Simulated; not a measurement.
# Ni6As6, a composed functional: a self-consistent calculation at fixed positions

Program: an electronic-structure code (development build), plane waves with its own PAW datasets. The cell is strained, with displaced atoms. It was generated, and needn't be a real material.

## Input

Lengths are in Å, energies in eV and positions fractional. Keys for the starting density, mixing and convergence are left out.

```yaml
crystal:
  lattice:
    - [5.814488, 3.299062, -0.078005]
    - [5.555652, -2.850747, -0.030614]
    - [0.050363, 0.03806, -5.14883]
  atoms:
    - { symbol: Ni, position: [0.980485, 0.038968, 0.007806] }
    - { symbol: Ni, position: [0.978448, 0.034637, 0.52139] }
    - { symbol: Ni, position: [0.390783, 0.29292, 0.019658] }
    - { symbol: Ni, position: [0.638616, 0.658644, 0.512463] }
    - { symbol: Ni, position: [0.710826, 0.688009, 0.987245] }
    - { symbol: Ni, position: [0.292886, 0.338921, 0.537165] }
    - { symbol: As, position: [0.341942, 0.668818, 0.28287] }
    - { symbol: As, position: [0.666538, 0.350269, 0.770253] }
    - { symbol: As, position: [0.63122, 0.059408, 0.247559] }
    - { symbol: As, position: [0.294851, 0.02524, 0.825984] }
    - { symbol: As, position: [0.974729, 0.378256, 0.196421] }
    - { symbol: As, position: [0.992194, 0.732299, 0.79686] }
kpoints:
  mp_grid: { grid: [3, 4, 4], shift: [0.5, 0.0, 0.5] }
magnetization:
  spin_polarized: false
scf:
  occupations: { method: fermi_dirac }
  lower_state_search: "off"
hamiltonian:
  pseudopotentials: { kind: paw }
  xc: { exchange: r2scan, correlation: pbe }
basis:
  ecutwfc: 500
```

## Result

- Free energy: -64251.7454 eV per cell, -5354.3121 eV per atom (its zero depends on the PAW datasets)
- Energy extrapolated to zero smearing: -64251.6363 eV per cell
- Valence electrons: 198
- k-points at the start of the run: 24
- Spin: not polarised

Electrons near each atom are the smooth valence density's integral over a sphere (radii in Å: Ni 1.38, As 1.40). The spheres may overlap, only waves up to 11 Å⁻¹ are summed, and the values aren't ionic charges.

| Atom | Electrons |
|---|---|
| Ni 1 | 18.38 |
| Ni 2 | 17.83 |
| Ni 3 | 18.54 |
| Ni 4 | 17.78 |
| Ni 5 | 18.21 |
| Ni 6 | 17.63 |
| As 7 | 14.09 |
| As 8 | 14.37 |
| As 9 | 14.80 |
| As 10 | 14.30 |
| As 11 | 14.45 |
| As 12 | 14.38 |

Long-wave Fourier components of the smooth valence density, as the integral over the cell of the density times exp(-iG·r), in electrons:

| h k l | d, Å | Re | Im |
|---|---|---|---|
| 1 1 0 | 5.670 | 2.64 | -1.11 |
| 1 0 0 | 5.589 | 0.70 | 6.61 |
| 0 1 0 | 5.221 | 3.81 | -10.2 |
| 0 0 1 | 5.148 | 13.4 | 4.62 |
| 1 1 1 | 3.847 | -7.92 | 6.48 |
| 1 0 1 | 3.828 | 4.61 | 13.0 |
| 1 1 -1 | 3.777 | -11.7 | 0.25 |
| 1 0 -1 | 3.746 | 4.44 | 0.22 |
| 0 1 -1 | 3.672 | 11.3 | -7.98 |
| 0 1 1 | 3.659 | 6.04 | -0.98 |
| 2 1 0 | 3.341 | 47.4 | -2.97 |
| 1 2 0 | 3.107 | 50.5 | 3.10 |
| 1 -1 0 | 3.067 | 49.2 | -5.00 |
| 2 2 0 | 2.835 | 2.76 | -4.56 |

This state isn't known to be the ground state. Spin polarisation was switched off, and a magnetic state may lie much lower.
